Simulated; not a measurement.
# CrCaF6, r2SCAN +U: a self-consistent calculation at fixed positions

Program: an electronic-structure code (development build), plane waves with its own PAW datasets. The cell is strained, with displaced atoms. It was generated, and needn't be a real material.

## Input

Lengths are in Å, energies in eV and positions fractional. Keys for the starting density, mixing and convergence are left out.

```yaml
crystal:
  lattice:
    - [2.72777, 4.714041, 0.012094]
    - [-2.672634, 4.682209, 0.000737]
    - [-0.008337, -3.125534, 4.750647]
  atoms:
    - { symbol: Cr, position: [0.001122, 0.989737, 7.0e-06] }
    - { symbol: Ca, position: [0.495741, 0.49956, 0.501702] }
    - { symbol: F, position: [0.216344, 0.630241, 0.770606] }
    - { symbol: F, position: [0.927719, 0.220673, 0.778463] }
    - { symbol: F, position: [0.637331, 0.910501, 0.773957] }
    - { symbol: F, position: [0.786384, 0.365484, 0.223144] }
    - { symbol: F, position: [0.068532, 0.778526, 0.225775] }
    - { symbol: F, position: [0.377508, 0.069156, 0.231288] }
kpoints:
  mp_grid: { grid: [4, 4, 4], shift: [0.0, 0.0, 0.0] }
magnetization:
  spin_polarized: true
scf:
  occupations: { method: tetrahedron }
hamiltonian:
  pseudopotentials: { kind: paw }
  xc: r2scan
  hubbard:
    projectors: all-electron-ortho-atomic
    sites: [{ species: Cr, l: d, u_eff: 4.16 }]
basis:
  ecutwfc: 500
```

## Result

- Free energy: -10068.3773 eV per cell, -1258.5472 eV per atom (its zero depends on the PAW datasets)
- Valence electrons: 66
- k-points at the start of the run: 36
- Spin: collinear
- Total spin moment of the cell: about 2.0 μB

Electrons near each atom are the smooth valence density's integral over a sphere (radii in Å: Cr 1.40, Ca 1.40, F 0.96). The spheres may overlap, only waves up to 11 Å⁻¹ are summed, and the values aren't ionic charges. The spin moments are the program's own, from other spheres that don't overlap.

| Atom | Electrons | Spin moment, μB |
|---|---|---|
| Cr 1 | 13.89 | 1.84 |
| Ca 2 | 8.40 | 0.00 |
| F 3 | 6.72 | -0.04 |
| F 4 | 6.71 | -0.04 |
| F 5 | 6.72 | -0.02 |
| F 6 | 6.71 | -0.04 |
| F 7 | 6.72 | -0.04 |
| F 8 | 6.71 | -0.03 |

Eigenvalues of the Hubbard occupation matrices (spin up; spin down):

- Cr 1 3d: 0.29 0.34 0.36 0.97 0.97; 0.10 0.10 0.13 0.25 0.26

Long-wave Fourier components of the smooth valence density, as its integral over the cell times exp(-iG·r), in electrons:

| h k l | d, Å | Re | Im |
|---|---|---|---|
| 0 0 1 | 4.755 | 9.56 | 0.06 |
| 1 0 0 | 4.476 | 9.27 | 0.26 |
| 1 1 -1 | 4.458 | 8.45 | -0.02 |
| 0 1 0 | 4.425 | 8.61 | 1.26 |
| 1 1 0 | 3.928 | 19.5 | 0.70 |
| 1 0 -1 | 3.919 | 20.3 | 0.43 |
| 0 1 -1 | 3.904 | 20.3 | 1.11 |
| 1 0 1 | 2.849 | 13.1 | 0.71 |
| 1 1 -2 | 2.837 | 12.7 | 1.07 |
| 0 1 1 | 2.829 | 12.0 | -0.07 |
| 2 1 -1 | 2.723 | -1.11 | 0.81 |
| 1 -1 0 | 2.700 | -0.72 | -0.01 |
| 1 2 -1 | 2.696 | -1.07 | 0.68 |
| 1 1 1 | 2.441 | 0.59 | 0.20 |

This state isn't known to be the ground state.
